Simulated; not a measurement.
# Ba2YO6Re, r2SCAN: a self-consistent calculation at fixed positions

Program: an electronic-structure code (development build), plane waves with its own PAW datasets. The cell is a slab in vacuum. It was generated, and needn't be a real material.

## Input

Lengths are in Å, energies in eV and positions fractional. Keys for the starting density, mixing and convergence are left out.

```yaml
crystal:
  lattice:
    - [5.93251, 0.0, 0.0]
    - [2.907349, -5.238413, 0.0]
    - [0.0, 0.0, 16.190379]
  atoms:
    - { symbol: Ba, position: [0.561029, 0.49938, 0.25924] }
    - { symbol: Ba, position: [0.879851, 0.870081, 0.100969] }
    - { symbol: "Y", position: [0.548756, 0.528872, 0.038042] }
    - { symbol: O, position: [0.368946, 0.377966, 0.112381] }
    - { symbol: O, position: [0.559856, 0.005014, 0.258505] }
    - { symbol: O, position: [0.066694, 0.016692, 0.260428] }
    - { symbol: O, position: [0.878818, 0.373709, 0.111968] }
    - { symbol: O, position: [0.04154, 0.530152, 0.26174] }
    - { symbol: O, position: [0.393297, 0.871322, 0.108864] }
    - { symbol: Re, position: [0.205401, 0.196971, 0.183559] }
kpoints:
  mp_grid: { grid: [4, 4, 1], shift: [0.0, 0.0, 0.0] }
magnetization:
  spin_polarized: false
scf:
  occupations: { method: fermi_dirac, width: 0.0134 }
  lower_state_search: "off"
hamiltonian:
  pseudopotentials: { kind: paw }
  xc: r2scan
basis:
  ecutwfc: 500
```

## Result

- Free energy: -30084.3125 eV per cell, -3008.4312 eV per atom (its zero depends on the PAW datasets)
- Energy extrapolated to zero smearing: -30084.3099 eV per cell
- Valence electrons: 82
- k-points at the start of the run: 10
- Spin: not polarised

Electrons near each atom are the smooth valence density's integral over a sphere (radii in Å: Ba 1.40, Y 1.40, O 0.95, Re 1.40). The spheres may overlap, only waves up to 11 Å⁻¹ are summed, and the values aren't ionic charges.

| Atom | Electrons |
|---|---|
| Ba 1 | 7.29 |
| Ba 2 | 7.31 |
| Y 3 | 9.17 |
| O 4 | 5.70 |
| O 5 | 5.46 |
| O 6 | 5.49 |
| O 7 | 5.71 |
| O 8 | 5.46 |
| O 9 | 5.68 |
| Re 10 | 13.40 |

Long-wave Fourier components of the smooth valence density, as its integral over the cell times exp(-iG·r), in electrons:

| h k l | d, Å | Re | Im |
|---|---|---|---|
| 0 0 1 | 16.190 | 35.8 | -60.5 |
| 0 0 2 | 8.095 | -21.0 | -36.4 |
| 0 0 3 | 5.397 | -11.5 | 0.57 |
| 0 1 0 | 5.238 | -4.41 | -8.45 |
| 1 0 0 | 5.187 | -4.45 | -7.37 |
| 1 1 0 | 5.137 | -2.70 | -10.0 |
| 0 1 1 | 4.984 | -14.5 | -3.05 |
| 0 1 -1 | 4.984 | 3.57 | -1.42 |
| 1 0 1 | 4.940 | -14.2 | -2.24 |
| 1 0 -1 | 4.940 | 2.89 | -0.93 |
| 1 1 1 | 4.897 | -4.65 | 1.34 |
| 1 1 -1 | 4.897 | 9.41 | -12.4 |
| 0 1 2 | 4.398 | -14.4 | 9.39 |
| 0 1 -2 | 4.398 | -1.14 | 7.49 |

This state isn't known to be the ground state.
